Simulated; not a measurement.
# Ba2Hg2Ge2Se8, PBE: a self-consistent calculation at fixed positions

Program: an electronic-structure code (development build), plane waves with its own PAW datasets. The cell is a slab in vacuum. It was generated, and needn't be a real material.

## Input

Lengths are in Å, energies in eV and positions fractional. Keys for the starting density, mixing and convergence are left out.

```yaml
crystal:
  lattice:
    - [6.582416, 0.0, 0.0]
    - [-3.200478, 5.803296, 0.0]
    - [0.0, 0.0, 21.619561]
  atoms:
    - { symbol: Ba, position: [0.031998, 0.980596, 0.435579] }
    - { symbol: Ba, position: [0.997102, 0.943261, 0.184824] }
    - { symbol: Hg, position: [0.648253, 0.248453, 0.293987] }
    - { symbol: Hg, position: [0.186332, 0.599624, 0.045956] }
    - { symbol: Ge, position: [0.305229, 0.655081, 0.315932] }
    - { symbol: Ge, position: [0.701239, 0.260854, 0.059181] }
    - { symbol: Se, position: [0.954506, 0.474116, 0.134022] }
    - { symbol: Se, position: [0.490507, 0.939447, 0.224764] }
    - { symbol: Se, position: [0.935004, 0.416177, 0.481081] }
    - { symbol: Se, position: [0.460589, 0.906526, 0.410858] }
    - { symbol: Se, position: [0.904637, 0.632324, 0.301486] }
    - { symbol: Se, position: [0.686463, 0.871158, 0.061324] }
    - { symbol: Se, position: [0.144199, 0.316058, 0.304179] }
    - { symbol: Se, position: [0.301982, 0.202557, 0.033752] }
kpoints:
  mp_grid: { grid: [3, 3, 1], shift: [0.5, 0.0, 0.0] }
magnetization:
  spin_polarized: false
scf:
  occupations: { method: fermi_dirac }
  lower_state_search: "off"
hamiltonian:
  pseudopotentials: { kind: paw }
  xc: pbe
basis:
  ecutwfc: 420
```

## Result

- Free energy: -91872.1470 eV per cell, -6562.2962 eV per atom (its zero depends on the PAW datasets)
- Energy extrapolated to zero smearing: -91871.9946 eV per cell
- Valence electrons: 216
- k-points at the start of the run: 5
- Spin: not polarised

Electrons near each atom are the smooth valence density's integral over a sphere (radii in Å: Ba 1.40, Hg 1.40, Ge 1.40, Se 1.40). The spheres may overlap, only waves up to 11 Å⁻¹ are summed, and the values aren't ionic charges.

| Atom | Electrons |
|---|---|
| Ba 1 | 7.31 |
| Ba 2 | 7.36 |
| Hg 3 | 18.81 |
| Hg 4 | 18.56 |
| Ge 5 | 13.34 |
| Ge 6 | 12.89 |
| Se 7 | 15.27 |
| Se 8 | 15.14 |
| Se 9 | 14.73 |
| Se 10 | 14.88 |
| Se 11 | 15.28 |
| Se 12 | 14.86 |
| Se 13 | 15.44 |
| Se 14 | 14.80 |

Long-wave Fourier components of the smooth valence density, as its integral over the cell times exp(-iG·r), in electrons:

| h k l | d, Å | Re | Im |
|---|---|---|---|
| 0 0 1 | 21.620 | 19.6 | -132 |
| 0 0 2 | 10.810 | 6.85 | -0.28 |
| 0 0 3 | 7.207 | 44.5 | -35.3 |
| 0 1 0 | 5.803 | -10.8 | -8.08 |
| 1 0 0 | 5.764 | 11.7 | -1.25 |
| 1 -1 0 | 5.687 | -67.4 | 12.1 |
| 0 1 1 | 5.605 | -2.45 | 0.38 |
| 0 1 -1 | 5.605 | -1.02 | -8.06 |
| 1 0 1 | 5.569 | -4.62 | -4.86 |
| 1 0 -1 | 5.569 | -8.94 | 0.52 |
| 1 -1 1 | 5.500 | 12.4 | 45.3 |
| 1 -1 -1 | 5.500 | 3.00 | -40.8 |
| 0 0 4 | 5.405 | 31.4 | -64.2 |
| 0 1 2 | 5.113 | -5.00 | -2.40 |

This state isn't known to be the ground state.
